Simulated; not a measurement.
# Br8NbLi6, a composed functional: a self-consistent calculation at fixed positions

Program: an electronic-structure code (development build), plane waves with its own PAW datasets. The cell is a known structure type with other elements put in, at an estimated volume. It was generated, and needn't be a real material.

## Input

Lengths are in Å, energies in eV and positions fractional. Keys for the starting density, mixing and convergence are left out.

```yaml
crystal:
  lattice:
    - [0.0, 5.39023629, 5.39023629]
    - [5.39023629, 0.0, 5.39023629]
    - [5.39023629, 5.39023629, 0.0]
  atoms:
    - { symbol: Br, position: [0.25, 0.25, 0.25] }
    - { symbol: Br, position: [0.75, 0.75, 0.75] }
    - { symbol: Nb, position: [0.0, 0.0, 0.0] }
    - { symbol: Li, position: [0.5, 0.0, 0.0] }
    - { symbol: Li, position: [0.5, 0.0, 0.5] }
    - { symbol: Li, position: [0.0, 0.5, 0.5] }
    - { symbol: Li, position: [0.0, 0.5, 0.0] }
    - { symbol: Li, position: [0.5, 0.5, 0.0] }
    - { symbol: Li, position: [0.0, 0.0, 0.5] }
    - { symbol: Br, position: [0.755, 0.245, 0.245] }
    - { symbol: Br, position: [0.245, 0.755, 0.245] }
    - { symbol: Br, position: [0.245, 0.755, 0.755] }
    - { symbol: Br, position: [0.755, 0.245, 0.755] }
    - { symbol: Br, position: [0.245, 0.245, 0.755] }
    - { symbol: Br, position: [0.755, 0.755, 0.245] }
kpoints:
  mp_grid: { grid: [3, 3, 3], shift: [0.0, 0.0, 0.0] }
magnetization:
  spin_polarized: false
scf:
  occupations: { method: fermi_dirac }
  lower_state_search: "off"
hamiltonian:
  pseudopotentials: { kind: paw }
  xc: { exchange: { slater: 0.36, rpbe: 0.64 }, correlation: vwn5 }
basis:
  ecutwfc: 420
```

## Result

- Free energy: -28046.7947 eV per cell, -1869.7863 eV per atom (its zero depends on the PAW datasets)
- Energy extrapolated to zero smearing: -28046.6195 eV per cell
- Valence electrons: 87
- k-points at the start of the run: 4
- Spin: not polarised

Electrons near each atom are the smooth valence density's integral over a sphere (radii in Å: Br 1.40, Nb 1.40, Li 1.40). The spheres may overlap, only waves up to 11 Å⁻¹ are summed, and the values aren't ionic charges.

| Atom | Electrons |
|---|---|
| Br 1 | 6.21 |
| Br 2 | 6.21 |
| Nb 3 | 11.39 |
| Li 4 | 2.60 |
| Li 5 | 2.60 |
| Li 6 | 2.60 |
| Li 7 | 2.60 |
| Li 8 | 2.60 |
| Li 9 | 2.60 |
| Br 10 | 6.21 |
| Br 11 | 6.21 |
| Br 12 | 6.21 |
| Br 13 | 6.21 |
| Br 14 | 6.21 |
| Br 15 | 6.21 |

Long-wave Fourier components of the smooth valence density, as its integral over the cell times exp(-iG·r), in electrons:

| h k l | d, Å | Re | Im |
|---|---|---|---|
| 0 0 1 | 6.224 | 12.0 | 0.00 |
| 0 1 0 | 6.224 | 12.0 | 0.00 |
| 1 0 0 | 6.224 | 12.0 | 0.00 |
| 1 1 1 | 6.224 | 12.0 | 0.00 |
| 0 1 1 | 5.390 | 5.64 | 0.00 |
| 1 0 1 | 5.390 | 5.64 | 0.00 |
| 1 1 0 | 5.390 | 5.64 | 0.00 |
| 0 1 -1 | 3.812 | 4.51 | 0.00 |
| 1 0 -1 | 3.812 | 4.51 | 0.00 |
| 1 1 2 | 3.812 | 4.51 | 0.00 |
| 1 2 1 | 3.812 | 4.51 | 0.00 |
| 1 -1 0 | 3.812 | 4.51 | 0.00 |
| 2 1 1 | 3.812 | 4.51 | 0.00 |
| 0 1 2 | 3.250 | 7.22 | 0.00 |

This state isn't known to be the ground state.
